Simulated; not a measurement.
# Mg6Sb4, PBE: a self-consistent calculation at fixed positions

Program: an electronic-structure code (development build), plane waves with its own PAW datasets. The cell is strained, with displaced atoms. It was generated, and needn't be a real material.

## Input

Lengths are in Å, energies in eV and positions fractional. Keys for the starting density, mixing and convergence are left out.

```yaml
crystal:
  lattice:
    - [6.701783, 3.825442, 0.070958]
    - [-2.319039, 3.972859, 0.055332]
    - [2.203723, 4.007282, 7.609881]
  atoms:
    - { symbol: Mg, position: [0.997928, 0.001903, 0.998381] }
    - { symbol: Mg, position: [0.500585, 0.508124, 0.997377] }
    - { symbol: Sb, position: [0.05341, 0.374326, 0.23664] }
    - { symbol: Sb, position: [0.554862, 0.891708, 0.233543] }
    - { symbol: Sb, position: [0.45563, 0.13513, 0.76671] }
    - { symbol: Sb, position: [0.95522, 0.628229, 0.758921] }
    - { symbol: Mg, position: [0.346693, 0.687179, 0.632812] }
    - { symbol: Mg, position: [0.848289, 0.174615, 0.632835] }
    - { symbol: Mg, position: [0.142794, 0.808049, 0.378965] }
    - { symbol: Mg, position: [0.659929, 0.311344, 0.369844] }
kpoints:
  mp_grid: { grid: [3, 4, 3], shift: [0.5, 0.5, 0.0] }
magnetization:
  spin_polarized: false
scf:
  occupations: { method: fermi_dirac }
  lower_state_search: "off"
hamiltonian:
  pseudopotentials: { kind: paw }
  xc: pbe
basis:
  ecutwfc: 420
```

## Result

- Free energy: -37484.3390 eV per cell, -3748.4339 eV per atom (its zero depends on the PAW datasets)
- Energy extrapolated to zero smearing: -37484.3349 eV per cell
- Valence electrons: 120
- k-points at the start of the run: 18
- Spin: not polarised

Electrons near each atom are the smooth valence density's integral over a sphere (radii in Å: Mg 1.40, Sb 1.40). The spheres may overlap, only waves up to 11 Å⁻¹ are summed, and the values aren't ionic charges.

| Atom | Electrons |
|---|---|
| Mg 1 | 8.66 |
| Mg 2 | 8.66 |
| Sb 3 | 13.27 |
| Sb 4 | 13.23 |
| Sb 5 | 13.26 |
| Sb 6 | 13.29 |
| Mg 7 | 8.94 |
| Mg 8 | 8.98 |
| Mg 9 | 8.95 |
| Mg 10 | 8.94 |

Long-wave Fourier components of the smooth valence density, as its integral over the cell times exp(-iG·r), in electrons:

| h k l | d, Å | Re | Im |
|---|---|---|---|
| 0 0 1 | 7.544 | -2.25 | 0.82 |
| 1 0 1 | 6.920 | -0.90 | -0.37 |
| 1 0 0 | 6.820 | 0.89 | 0.82 |
| 0 1 1 | 4.429 | -0.92 | -1.21 |
| 0 1 0 | 4.370 | 0.91 | -0.63 |
| 1 0 2 | 4.248 | 0.17 | -0.88 |
| 1 0 -1 | 4.179 | -2.18 | 0.34 |
| 1 -1 0 | 3.968 | -21.0 | 0.64 |
| 1 1 1 | 3.933 | -23.7 | 1.22 |
| 2 0 1 | 3.858 | -20.5 | 1.71 |
| 0 0 2 | 3.772 | -28.0 | -0.10 |
| 1 1 2 | 3.530 | 39.3 | -1.92 |
| 1 -1 -1 | 3.528 | 7.12 | -0.11 |
| 1 -1 1 | 3.496 | 41.0 | 1.88 |

This state isn't known to be the ground state.
